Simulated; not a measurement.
# Mn2P2Rb2, PBE0: a self-consistent calculation at fixed positions

Program: an electronic-structure code (development build), plane waves with its own PAW datasets. The cell is strained, with displaced atoms. It was generated, and needn't be a real material.

## Input

Lengths are in Å, energies in eV and positions fractional. Keys for the starting density, mixing and convergence are left out.

```yaml
crystal:
  lattice:
    - [4.177825, 0.038165, -0.019774]
    - [0.038165, 4.435419, 0.064659]
    - [-0.036873, 0.120573, 7.896773]
  atoms:
    - { symbol: Mn, position: [0.036938, 0.004146, 0.994821], spin: 4.5 }
    - { symbol: Mn, position: [0.489302, 0.513987, 0.979708], spin: 4.5 }
    - { symbol: P, position: [0.026255, 0.48776, 0.18682], spin: 0.0 }
    - { symbol: P, position: [0.481101, 0.962362, 0.855137], spin: 0.0 }
    - { symbol: Rb, position: [0.983674, 0.50468, 0.654476], spin: 0.0 }
    - { symbol: Rb, position: [0.513558, 0.010542, 0.353435], spin: 0.0 }
kpoints:
  mp_grid: { grid: [4, 4, 3], shift: [0, 0, 0] }
magnetization:
  spin_polarized: true
scf:
  occupations: { method: methfessel_paxton, width: 0.284 }
hamiltonian:
  pseudopotentials: { kind: paw }
  xc: pbe0
basis:
  ecutwfc: 420
```

## Result

- Free energy: -15850.9930 eV per cell, -2641.8322 eV per atom (its zero depends on the PAW datasets)
- Energy extrapolated to zero smearing: -15850.9930 eV per cell
- Valence electrons: 58
- k-points at the start of the run: 26
- Spin: collinear
- Total spin moment of the cell: about 0.0 μB

Electrons near each atom are the smooth valence density's integral over a sphere (radii in Å: Mn 1.40, P 1.39, Rb 1.40). The spheres may overlap, only waves up to 11 Å⁻¹ are summed, and the values aren't ionic charges. The spin moments are the program's own, from other spheres that don't overlap.

| Atom | Electrons | Spin moment, μB |
|---|---|---|
| Mn 1 | 14.27 | -3.86 |
| Mn 2 | 14.26 | 3.88 |
| P 3 | 4.50 | 0.01 |
| P 4 | 4.97 | 0.00 |
| Rb 5 | 7.50 | 0.00 |
| Rb 6 | 7.51 | 0.00 |

Long-wave Fourier components of the smooth valence density, as the integral over the cell of the density times exp(-iG·r), in electrons:

| h k l | d, Å | Re | Im |
|---|---|---|---|
| 0 0 1 | 7.894 | 23.4 | 1.81 |
| 0 1 0 | 4.433 | -0.04 | 1.09 |
| 1 0 0 | 4.177 | -0.36 | -3.44 |
| 0 0 2 | 3.947 | 16.8 | 4.74 |
| 0 1 1 | 3.916 | -0.79 | -3.77 |
| 0 1 -1 | 3.817 | 1.80 | 6.12 |
| 1 0 -1 | 3.707 | -0.57 | -7.10 |
| 1 0 1 | 3.677 | -0.64 | -1.67 |
| 1 1 0 | 3.068 | 8.23 | -3.13 |
| 1 -1 0 | 3.013 | 8.29 | -0.29 |
| 0 1 2 | 2.993 | 1.17 | 9.58 |
| 0 1 -2 | 2.905 | 1.84 | -7.81 |
| 1 0 -2 | 2.883 | -1.44 | 9.08 |
| 1 1 1 | 2.873 | 24.2 | -1.60 |

This state isn't known to be the ground state.
